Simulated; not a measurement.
# PbTiO3, r2SCAN0: a self-consistent calculation at fixed positions

Program: an electronic-structure code (development build), plane waves with its own PAW datasets. The cell matches entry 2107521 of the Crystallography Open Database, at 0.984 times its volume per atom.

## Input

Lengths are in Å, energies in eV and positions fractional. Keys for the starting density, mixing and convergence are left out.

```yaml
crystal:
  lattice:
    - [3.87757051, 0.0, 0.0]
    - [0.0, 3.87757051, 0.0]
    - [0.0, 0.0, 4.12687983]
  atoms:
    - { symbol: Pb, position: [0.0, 0.0, 0.0] }
    - { symbol: Ti, position: [0.5, 0.5, 0.5382], spin: 1.0 }
    - { symbol: O, position: [0.5, 0.5, 0.113] }
    - { symbol: O, position: [0.5, 0.0, 0.615] }
    - { symbol: O, position: [0.0, 0.5, 0.615] }
kpoints:
  mp_grid: { grid: [3, 3, 3], shift: [0, 0, 0] }
magnetization:
  spin_polarized: true
scf:
  occupations: { method: fermi_dirac, width: 0.0581 }
hamiltonian:
  pseudopotentials: { kind: paw }
  xc: r2scan0
basis:
  ecutwfc: 500
```

## Result

The hybrid ran on the mesh above. Its free energy and density were then corrected to a 5×5×4 mesh, by adding the change that an r2SCAN run showed between the two meshes.

- Free energy: -16130.5713 eV per cell, -3226.1143 eV per atom (its zero depends on the PAW datasets)
- Valence electrons: 44
- k-points at the start of the run: 6
- Spin: collinear, with every site's spin moment under 0.01 μB

Electrons near each atom are the smooth valence density's integral over a sphere (radii in Å: Pb 1.40, Ti 1.40, O 0.95). The spheres may overlap, only waves up to 11 Å⁻¹ are summed, and the values aren't ionic charges.

| Atom | Electrons |
|---|---|
| Pb 1 | 11.82 |
| Ti 2 | 12.05 |
| O 3 | 5.78 |
| O 4 | 5.79 |
| O 5 | 5.79 |

Long-wave Fourier components of the smooth valence density, as its integral over the cell times exp(-iG·r), in electrons:

| h k l | d, Å | Re | Im |
|---|---|---|---|
| 0 0 1 | 4.127 | -2.74 | 5.50 |
| 0 1 0 | 3.878 | -4.29 | 0.00 |
| 1 0 0 | 3.878 | -4.29 | 0.00 |
| 0 1 1 | 2.826 | 10.3 | 1.22 |
| 0 1 -1 | 2.826 | 10.3 | -1.22 |
| 1 0 1 | 2.826 | 10.3 | 1.22 |
| 1 0 -1 | 2.826 | 10.3 | -1.22 |
| 1 1 0 | 2.742 | 9.06 | 0.00 |
| 1 -1 0 | 2.742 | 9.06 | 0.00 |
| 1 1 1 | 2.284 | 8.14 | -5.90 |
| 1 1 -1 | 2.284 | 8.14 | 5.90 |
| 1 -1 1 | 2.284 | 8.14 | -5.90 |
| 1 -1 -1 | 2.284 | 8.14 | 5.90 |
| 0 0 2 | 2.063 | 10.1 | -11.8 |

This state isn't known to be the ground state. A hybrid can settle in a wrong state on a partly filled d or f shell, so these values are doubtful.
